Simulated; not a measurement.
# Co4Rh4As4, a composed functional: a self-consistent calculation at fixed positions

Program: an electronic-structure code (development build), plane waves with its own PAW datasets. The cell is strained, with displaced atoms. It was generated, and needn't be a real material.

## Input

Lengths are in Å, energies in eV and positions fractional. Keys for the starting density, mixing and convergence are left out.

```yaml
crystal:
  lattice:
    - [5.878082, -0.021383, 0.019265]
    - [-0.013535, 3.702384, 0.007108]
    - [0.022882, 0.013338, 6.962576]
  atoms:
    - { symbol: Co, position: [0.865705, 0.25396, 0.063246] }
    - { symbol: Co, position: [0.643647, 0.738371, 0.532256] }
    - { symbol: Co, position: [0.34507, 0.276862, 0.455229] }
    - { symbol: Co, position: [0.137452, 0.69828, 0.962155] }
    - { symbol: Rh, position: [0.941711, 0.227787, 0.685451] }
    - { symbol: Rh, position: [0.563337, 0.758721, 0.188304] }
    - { symbol: Rh, position: [0.47311, 0.255068, 0.846476] }
    - { symbol: Rh, position: [0.015243, 0.730903, 0.356011] }
    - { symbol: As, position: [0.243594, 0.22184, 0.104014] }
    - { symbol: As, position: [0.24566, 0.81296, 0.630763] }
    - { symbol: As, position: [0.717718, 0.314405, 0.357322] }
    - { symbol: As, position: [0.760246, 0.767331, 0.91218] }
kpoints:
  mp_grid: { grid: [3, 5, 3], shift: [0.5, 0.5, 0.0] }
magnetization:
  spin_polarized: false
scf:
  occupations: { method: gaussian, width: 0.2957 }
  lower_state_search: "off"
hamiltonian:
  pseudopotentials: { kind: paw }
  xc: { exchange: { slater: 0.87, pbe: 0.13 }, correlation: pbe }
basis:
  ecutwfc: 420
```

## Result

- Free energy: -64200.9916 eV per cell, -5350.0826 eV per atom (its zero depends on the PAW datasets)
- Energy extrapolated to zero smearing: -64200.7541 eV per cell
- Valence electrons: 196
- k-points at the start of the run: 23
- Spin: not polarised

Electrons near each atom are the smooth valence density's integral over a sphere (radii in Å: Co 1.39, Rh 1.40, As 1.40). The spheres may overlap, only waves up to 11 Å⁻¹ are summed, and the values aren't ionic charges.

| Atom | Electrons |
|---|---|
| Co 1 | 17.66 |
| Co 2 | 17.40 |
| Co 3 | 17.20 |
| Co 4 | 17.49 |
| Rh 5 | 16.34 |
| Rh 6 | 16.79 |
| Rh 7 | 16.49 |
| Rh 8 | 16.47 |
| As 9 | 14.94 |
| As 10 | 14.73 |
| As 11 | 15.39 |
| As 12 | 14.99 |

Long-wave Fourier components of the smooth valence density, as its integral over the cell times exp(-iG·r), in electrons:

| h k l | d, Å | Re | Im |
|---|---|---|---|
| 0 0 1 | 6.962 | 2.91 | -5.01 |
| 1 0 0 | 5.878 | 1.49 | 6.05 |
| 1 0 1 | 4.506 | 18.7 | 3.56 |
| 1 0 -1 | 4.477 | 4.78 | -2.09 |
| 0 1 0 | 3.702 | -4.52 | -0.42 |
| 0 0 2 | 3.481 | 26.3 | 3.17 |
| 0 1 1 | 3.274 | -0.27 | 1.89 |
| 0 1 -1 | 3.264 | 2.70 | -12.0 |
| 1 -1 0 | 3.143 | 4.35 | -6.13 |
| 1 1 0 | 3.122 | -4.53 | -1.33 |
| 1 0 2 | 3.004 | -7.01 | -10.8 |
| 1 0 -2 | 2.987 | 11.2 | -1.01 |
| 2 0 0 | 2.939 | -14.0 | -3.45 |
| 1 -1 1 | 2.865 | -9.84 | 3.73 |

This state isn't known to be the ground state.
